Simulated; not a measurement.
# Sr4Mg4Ga2, r2SCAN: a self-consistent calculation at fixed positions

Program: an electronic-structure code (development build), plane waves with its own PAW datasets. The cell is a known structure type with other elements put in, then strained and with its atoms displaced. It was generated, and needn't be a real material.

## Input

Lengths are in Å, energies in eV and positions fractional. Keys for the starting density, mixing and convergence are left out.

```yaml
crystal:
  lattice:
    - [-0.005156, 6.011054, 0.007763]
    - [5.318393, -3.010007, 0.009508]
    - [1.970843, -0.012059, -8.014377]
  atoms:
    - { symbol: Sr, position: [0.495463, 0.728054, 0.641502] }
    - { symbol: Sr, position: [0.814985, 0.282375, 0.84223] }
    - { symbol: Sr, position: [0.522549, 0.307881, 0.350127] }
    - { symbol: Sr, position: [0.217708, 0.690585, 0.16713] }
    - { symbol: Mg, position: [0.295494, 0.275053, 0.992415] }
    - { symbol: Mg, position: [0.994828, 0.731928, 0.505465] }
    - { symbol: Mg, position: [0.748261, 0.70762, 0.015371] }
    - { symbol: Mg, position: [0.993666, 0.286148, 0.49547] }
    - { symbol: Ga, position: [0.138399, 0.015318, 0.75169] }
    - { symbol: Ga, position: [0.858851, 0.983301, 0.256668] }
kpoints:
  mp_grid: { grid: [4, 4, 3], shift: [0.0, 0.5, 0.0] }
magnetization:
  spin_polarized: false
scf:
  occupations: { method: fermi_dirac }
  lower_state_search: "off"
hamiltonian:
  pseudopotentials: { kind: paw }
  xc: r2scan
basis:
  ecutwfc: 500
```

## Result

- Free energy: -29506.2491 eV per cell, -2950.6249 eV per atom (its zero depends on the PAW datasets)
- Energy extrapolated to zero smearing: -29506.1640 eV per cell
- Valence electrons: 106
- k-points at the start of the run: 24
- Spin: not polarised

Electrons near each atom are the smooth valence density's integral over a sphere (radii in Å: Sr 1.40, Mg 1.40, Ga 1.40). The spheres may overlap, only waves up to 11 Å⁻¹ are summed, and the values aren't ionic charges.

| Atom | Electrons |
|---|---|
| Sr 1 | 8.10 |
| Sr 2 | 8.11 |
| Sr 3 | 8.11 |
| Sr 4 | 8.10 |
| Mg 5 | 9.06 |
| Mg 6 | 9.11 |
| Mg 7 | 9.08 |
| Mg 8 | 9.12 |
| Ga 9 | 12.02 |
| Ga 10 | 12.02 |

Long-wave Fourier components of the smooth valence density, as its integral over the cell times exp(-iG·r), in electrons:

| h k l | d, Å | Re | Im |
|---|---|---|---|
| 0 0 1 | 8.019 | -1.95 | -0.94 |
| 1 -1 0 | 5.198 | 18.3 | -0.65 |
| 1 0 0 | 5.193 | 19.2 | 1.50 |
| 0 1 0 | 5.165 | 8.38 | 0.10 |
| 0 1 1 | 4.902 | 2.65 | 1.04 |
| 1 -1 -1 | 4.625 | 5.63 | -1.67 |
| 1 0 1 | 4.611 | -0.88 | 0.27 |
| 1 0 -1 | 4.144 | -17.5 | -2.27 |
| 1 -1 1 | 4.139 | 16.1 | -2.92 |
| 0 0 2 | 4.010 | 2.15 | 0.37 |
| 0 1 -1 | 3.939 | -4.29 | -3.49 |
| 0 1 2 | 3.607 | -0.92 | 0.69 |
| 1 -1 -2 | 3.379 | -5.95 | -3.75 |
| 1 0 2 | 3.369 | -6.36 | 2.72 |

This state isn't known to be the ground state.
